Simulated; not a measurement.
# Pb2In4O8B, PBE: a self-consistent calculation at fixed positions

Program: an electronic-structure code (development build), plane waves with its own PAW datasets. The cell is a crystal's, with a point defect. It was generated, and needn't be a real material.

## Input

Lengths are in Å, energies in eV and positions fractional. Keys for the starting density, mixing and convergence are left out.

```yaml
crystal:
  lattice:
    - [-9.233614, -0.048135, -0.00808]
    - [0.004919, -0.020403, 5.785174]
    - [0.02891, 4.857836, 2.874169]
  atoms:
    - { symbol: Pb, position: [0.731475, 0.94335, 0.083207] }
    - { symbol: Pb, position: [0.225731, 0.069091, 0.957096] }
    - { symbol: In, position: [0.947466, 0.254661, 0.365466] }
    - { symbol: In, position: [0.069642, 0.642885, 0.653991] }
    - { symbol: In, position: [0.547936, 0.260528, 0.351055] }
    - { symbol: In, position: [0.43759, 0.631071, 0.657183] }
    - { symbol: O, position: [0.949243, 0.616943, 0.351908] }
    - { symbol: O, position: [0.072737, 0.027345, 0.621992] }
    - { symbol: O, position: [0.58169, 0.645532, 0.381329] }
    - { symbol: O, position: [0.442934, 0.013045, 0.612102] }
    - { symbol: O, position: [0.002615, 0.331434, 0.008953] }
    - { symbol: O, position: [0.494276, 0.304999, 0.001572] }
    - { symbol: O, position: [0.743668, 0.107303, 0.405937] }
    - { symbol: O, position: [0.240659, 0.474876, 0.628414] }
    - { symbol: B, position: [0.741408, 0.560832, 0.867158] }
kpoints:
  mp_grid: { grid: [2, 4, 4], shift: [0.5, 0.0, 0.5] }
magnetization:
  spin_polarized: false
scf:
  occupations: { method: fermi_dirac }
hamiltonian:
  pseudopotentials: { kind: paw }
  xc: pbe
total_charge: -2
basis:
  ecutwfc: 420
```

## Result

- Free energy: -50871.3188 eV per cell, -3391.4213 eV per atom (its zero depends on the PAW datasets)
- Energy extrapolated to zero smearing: -50871.2417 eV per cell
- Valence electrons: 133
- k-points at the start of the run: 16
- Spin: not polarised

Electrons near each atom are the smooth valence density's integral over a sphere (radii in Å: Pb 1.40, In 1.40, O 0.95, B 1.15). The spheres may overlap, only waves up to 11 Å⁻¹ are summed, and the values aren't ionic charges.

| Atom | Electrons |
|---|---|
| Pb 1 | 11.96 |
| Pb 2 | 12.00 |
| In 3 | 12.53 |
| In 4 | 12.07 |
| In 5 | 12.59 |
| In 6 | 11.97 |
| O 7 | 5.65 |
| O 8 | 5.79 |
| O 9 | 5.66 |
| O 10 | 5.82 |
| O 11 | 5.75 |
| O 12 | 5.76 |
| O 13 | 5.73 |
| O 14 | 5.81 |
| B 15 | 2.09 |

Long-wave Fourier components of the smooth valence density, as its integral over the cell times exp(-iG·r), in electrons:

| h k l | d, Å | Re | Im |
|---|---|---|---|
| 1 0 0 | 9.233 | 0.34 | 0.46 |
| 0 1 0 | 4.989 | 1.21 | -12.4 |
| 0 1 1 | 4.957 | -3.81 | -14.7 |
| 0 0 1 | 4.868 | -16.0 | 0.01 |
| 2 0 0 | 4.617 | 22.0 | -8.77 |
| 1 1 0 | 4.397 | 0.83 | 4.71 |
| 1 -1 0 | 4.382 | -3.20 | 6.55 |
| 1 -1 -1 | 4.380 | 12.2 | -9.57 |
| 1 1 1 | 4.355 | -10.1 | -3.63 |
| 1 0 -1 | 4.325 | -29.2 | -0.20 |
| 1 0 1 | 4.287 | 30.0 | 0.70 |
| 2 1 0 | 3.395 | -20.7 | -9.81 |
| 2 -1 -1 | 3.390 | -26.7 | -5.81 |
| 2 -1 0 | 3.382 | -23.8 | 2.37 |

This state isn't known to be the ground state.
